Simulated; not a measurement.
# F6CdRe, LDA with spin-orbit coupling: a self-consistent calculation at fixed positions

Program: an electronic-structure code (development build), plane waves with its own PAW datasets. The cell is a known structure type with other elements put in, then strained and with its atoms displaced. It was generated, and needn't be a real material.

## Input

Lengths are in Å, energies in eV and positions fractional. Keys for the starting density, mixing and convergence are left out.

```yaml
crystal:
  lattice:
    - [2.441703, 4.223361, -0.074633]
    - [-2.712785, 4.379871, -0.05021]
    - [0.068324, -2.932778, 4.551476]
  atoms:
    - { symbol: F, position: [0.271546, 0.602388, 0.777195] }
    - { symbol: F, position: [0.89124, 0.229584, 0.771953] }
    - { symbol: F, position: [0.594581, 0.900338, 0.761631] }
    - { symbol: F, position: [0.742758, 0.389222, 0.209762] }
    - { symbol: F, position: [0.074093, 0.733842, 0.204808] }
    - { symbol: F, position: [0.377325, 0.099339, 0.207568] }
    - { symbol: Cd, position: [0.475461, 0.501152, 0.489689] }
    - { symbol: Re, position: [0.01282, 0.996167, 0.011591], spin: 2, spin_axis: [0.01262, -0.54161, 0.84054] }
kpoints:
  mp_grid: { grid: [5, 4, 4], shift: [0.0, 0.0, 0.5] }
magnetization:
  noncollinear: true
  spin_orbit: true
scf:
  occupations: { method: methfessel_paxton, width: 0.0519 }
hamiltonian:
  pseudopotentials: { kind: paw_fr }
  xc: lda
basis:
  ecutwfc: 420
```

## Result

- Free energy: -23514.5092 eV per cell, -2939.3136 eV per atom (its zero depends on the PAW datasets)
- Energy extrapolated to zero smearing: -23514.5092 eV per cell
- Valence electrons: 77
- k-points at the start of the run: 80
- Spin: spinor wavefunctions
- Total spin moment of the cell: about (0.4, 0.2, 2.7) μB

Electrons near each atom are the smooth valence density's integral over a sphere (radii in Å: F 0.96, Cd 1.40, Re 1.40). The spheres may overlap, only waves up to 11 Å⁻¹ are summed, and the values aren't ionic charges. The spin moments are the program's own, under a smooth weight round each atom that overlaps its neighbours', so an atom can show some of a neighbour's spin and they needn't add up to the total.

| Atom | Electrons | Spin moment (x, y, z), μB |
|---|---|---|
| F 1 | 6.76 | 0.03, 0.02, 0.18 |
| F 2 | 6.76 | 0.04, 0.02, 0.24 |
| F 3 | 6.75 | 0.03, 0.01, 0.19 |
| F 4 | 6.74 | 0.04, 0.02, 0.21 |
| F 5 | 6.76 | 0.03, 0.03, 0.24 |
| F 6 | 6.88 | 0.05, 0.02, 0.34 |
| Cd 7 | 19.20 | 0.01, 0.00, 0.03 |
| Re 8 | 14.69 | 0.26, 0.14, 1.65 |

Long-wave Fourier components of the smooth valence density, as its integral over the cell times exp(-iG·r), in electrons:

| h k l | d, Å | Re | Im |
|---|---|---|---|
| 0 0 1 | 4.508 | 2.01 | -1.26 |
| 0 1 0 | 4.297 | -4.94 | 0.17 |
| 1 1 -1 | 4.128 | -4.75 | -2.99 |
| 1 0 0 | 4.069 | -5.61 | -2.87 |
| 0 1 -1 | 3.780 | 27.0 | -1.57 |
| 1 0 -1 | 3.668 | 26.9 | 2.57 |
| 1 1 0 | 3.578 | 26.8 | 1.89 |
| 0 1 1 | 2.704 | 17.2 | 1.28 |
| 1 1 -2 | 2.695 | 17.4 | -0.50 |
| 1 0 1 | 2.627 | 17.5 | -0.51 |
| 1 -1 0 | 2.573 | 5.49 | 1.43 |
| 1 2 -1 | 2.570 | 1.86 | -0.56 |
| 2 1 -1 | 2.438 | 5.04 | 1.98 |
| 0 1 -2 | 2.330 | -5.24 | 3.17 |

This state isn't known to be the ground state.
